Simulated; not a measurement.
# Pd4Ge4, r2SCAN: a self-consistent calculation at fixed positions

Program: an electronic-structure code (development build), plane waves with its own PAW datasets. The cell is a known structure type with other elements put in, at an estimated volume. It was generated, and needn't be a real material.

## Input

Lengths are in Å, energies in eV and positions fractional. Keys for the starting density, mixing and convergence are left out.

```yaml
crystal:
  lattice:
    - [6.209726, 0.0, 0.0]
    - [0.0, 5.669045, 0.0]
    - [0.0, 0.0, 3.423297]
  atoms:
    - { symbol: Pd, position: [0.19, 0.007, 0.25] }
    - { symbol: Pd, position: [0.81, 0.993, 0.75] }
    - { symbol: Pd, position: [0.69, 0.493, 0.75] }
    - { symbol: Pd, position: [0.31, 0.507, 0.25] }
    - { symbol: Ge, position: [0.57, 0.19, 0.25] }
    - { symbol: Ge, position: [0.43, 0.81, 0.75] }
    - { symbol: Ge, position: [0.07, 0.31, 0.75] }
    - { symbol: Ge, position: [0.93, 0.69, 0.25] }
kpoints:
  mp_grid: { grid: [3, 3, 5], shift: [0.5, 0.0, 0.0] }
magnetization:
  spin_polarized: false
scf:
  occupations: { method: fermi_dirac }
  lower_state_search: "off"
hamiltonian:
  pseudopotentials: { kind: paw }
  xc: r2scan
basis:
  ecutwfc: 500
```

## Result

- Free energy: -45157.6571 eV per cell, -5644.7071 eV per atom (its zero depends on the PAW datasets)
- Energy extrapolated to zero smearing: -45157.6234 eV per cell
- Valence electrons: 128
- k-points at the start of the run: 12
- Spin: not polarised

Electrons near each atom are the smooth valence density's integral over a sphere (radii in Å: Pd 1.40, Ge 1.40). The spheres may overlap, only waves up to 11 Å⁻¹ are summed, and the values aren't ionic charges.

| Atom | Electrons |
|---|---|
| Pd 1 | 17.70 |
| Pd 2 | 17.70 |
| Pd 3 | 17.70 |
| Pd 4 | 17.70 |
| Ge 5 | 13.25 |
| Ge 6 | 13.25 |
| Ge 7 | 13.25 |
| Ge 8 | 13.25 |

Long-wave Fourier components of the smooth valence density, as its integral over the cell times exp(-iG·r), in electrons:

| h k l | d, Å | Re | Im |
|---|---|---|---|
| 1 1 0 | 4.187 | 5.93 | 0.00 |
| 1 -1 0 | 4.187 | 5.93 | 0.00 |
| 2 0 0 | 3.105 | -9.88 | 0.00 |
| 1 0 1 | 2.998 | -26.9 | 0.00 |
| 1 0 -1 | 2.998 | 26.9 | 0.00 |
| 0 2 0 | 2.834 | 17.1 | 0.00 |
| 2 1 0 | 2.723 | -27.3 | 0.00 |
| 2 -1 0 | 2.723 | 27.3 | 0.00 |
| 1 1 1 | 2.650 | 29.4 | 0.00 |
| 1 1 -1 | 2.650 | -29.4 | 0.00 |
| 1 -1 1 | 2.650 | -29.4 | 0.00 |
| 1 -1 -1 | 2.650 | 29.4 | 0.00 |
| 1 2 0 | 2.579 | 6.95 | 0.00 |
| 1 -2 0 | 2.579 | -6.95 | 0.00 |

This state isn't known to be the ground state.
